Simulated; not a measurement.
# Na4Zn2Sn2F8, a composed functional: a self-consistent calculation at fixed positions

Program: an electronic-structure code (development build), plane waves with its own PAW datasets. The cell is a known structure type with other elements put in, then strained and with its atoms displaced. It was generated, and needn't be a real material.

## Input

Lengths are in Å, energies in eV and positions fractional. Keys for the starting density, mixing and convergence are left out.

```yaml
crystal:
  lattice:
    - [7.535884, -0.117355, 0.028742]
    - [-0.091003, 5.78592, 0.146546]
    - [0.011562, 0.140373, 5.645749]
  atoms:
    - { symbol: Na, position: [0.753855, 0.689026, 0.013825] }
    - { symbol: Na, position: [0.251712, 0.284197, 0.511098] }
    - { symbol: Na, position: [0.487375, 0.193424, 0.9949] }
    - { symbol: Na, position: [0.012133, 0.809042, 0.487262] }
    - { symbol: Zn, position: [0.982269, 0.223946, 0.990408] }
    - { symbol: Zn, position: [0.50763, 0.838309, 0.470469] }
    - { symbol: Sn, position: [0.23474, 0.72015, 0.006184] }
    - { symbol: Sn, position: [0.773293, 0.307446, 0.497904] }
    - { symbol: F, position: [0.722631, 0.6024, 0.417218] }
    - { symbol: F, position: [0.235892, 0.388223, 0.939719] }
    - { symbol: F, position: [0.562842, 0.132615, 0.40977] }
    - { symbol: F, position: [0.04588, 0.87383, 0.946936] }
    - { symbol: F, position: [0.943034, 0.231202, 0.340395] }
    - { symbol: F, position: [0.443415, 0.819655, 0.893515] }
    - { symbol: F, position: [0.287619, 0.704634, 0.319518] }
    - { symbol: F, position: [0.820657, 0.344513, 0.82154] }
kpoints:
  mp_grid: { grid: [3, 3, 3], shift: [0.0, 0.5, 0.0] }
magnetization:
  spin_polarized: false
scf:
  occupations: { method: fermi_dirac }
  lower_state_search: "off"
hamiltonian:
  pseudopotentials: { kind: paw }
  xc: { exchange: { rpbe: 0.57, rpw86: 0.43 }, correlation: pbe }
basis:
  ecutwfc: 420
```

## Result

- Free energy: -31225.6871 eV per cell, -1951.6054 eV per atom (its zero depends on the PAW datasets)
- Energy extrapolated to zero smearing: -31225.6250 eV per cell
- Valence electrons: 144
- k-points at the start of the run: 14
- Spin: not polarised

Electrons near each atom are the smooth valence density's integral over a sphere (radii in Å: Na 1.40, Zn 1.40, Sn 1.40, F 0.96). The spheres may overlap, only waves up to 11 Å⁻¹ are summed, and the values aren't ionic charges.

| Atom | Electrons |
|---|---|
| Na 1 | 8.32 |
| Na 2 | 8.26 |
| Na 3 | 8.36 |
| Na 4 | 8.31 |
| Zn 5 | 12.10 |
| Zn 6 | 11.78 |
| Sn 7 | 14.04 |
| Sn 8 | 14.24 |
| F 9 | 6.85 |
| F 10 | 6.77 |
| F 11 | 6.86 |
| F 12 | 6.90 |
| F 13 | 7.01 |
| F 14 | 6.86 |
| F 15 | 6.85 |
| F 16 | 6.92 |

Long-wave Fourier components of the smooth valence density, as its integral over the cell times exp(-iG·r), in electrons:

| h k l | d, Å | Re | Im |
|---|---|---|---|
| 1 0 0 | 7.533 | 4.03 | 0.52 |
| 0 1 0 | 5.778 | -1.08 | -1.46 |
| 0 0 1 | 5.640 | 2.87 | -5.97 |
| 1 -1 0 | 4.656 | -23.0 | 6.88 |
| 1 0 1 | 4.530 | 11.2 | -15.5 |
| 1 1 0 | 4.517 | 9.83 | -16.3 |
| 1 0 -1 | 4.500 | 9.66 | -20.3 |
| 0 1 1 | 4.142 | 3.28 | 4.56 |
| 0 1 -1 | 3.938 | -6.57 | 6.86 |
| 2 0 0 | 3.767 | -2.63 | 7.07 |
| 1 -1 -1 | 3.656 | 1.45 | 1.65 |
| 1 1 1 | 3.603 | 5.51 | 1.93 |
| 1 -1 1 | 3.529 | 6.25 | 5.23 |
| 1 1 -1 | 3.453 | 3.24 | 6.01 |

This state isn't known to be the ground state.
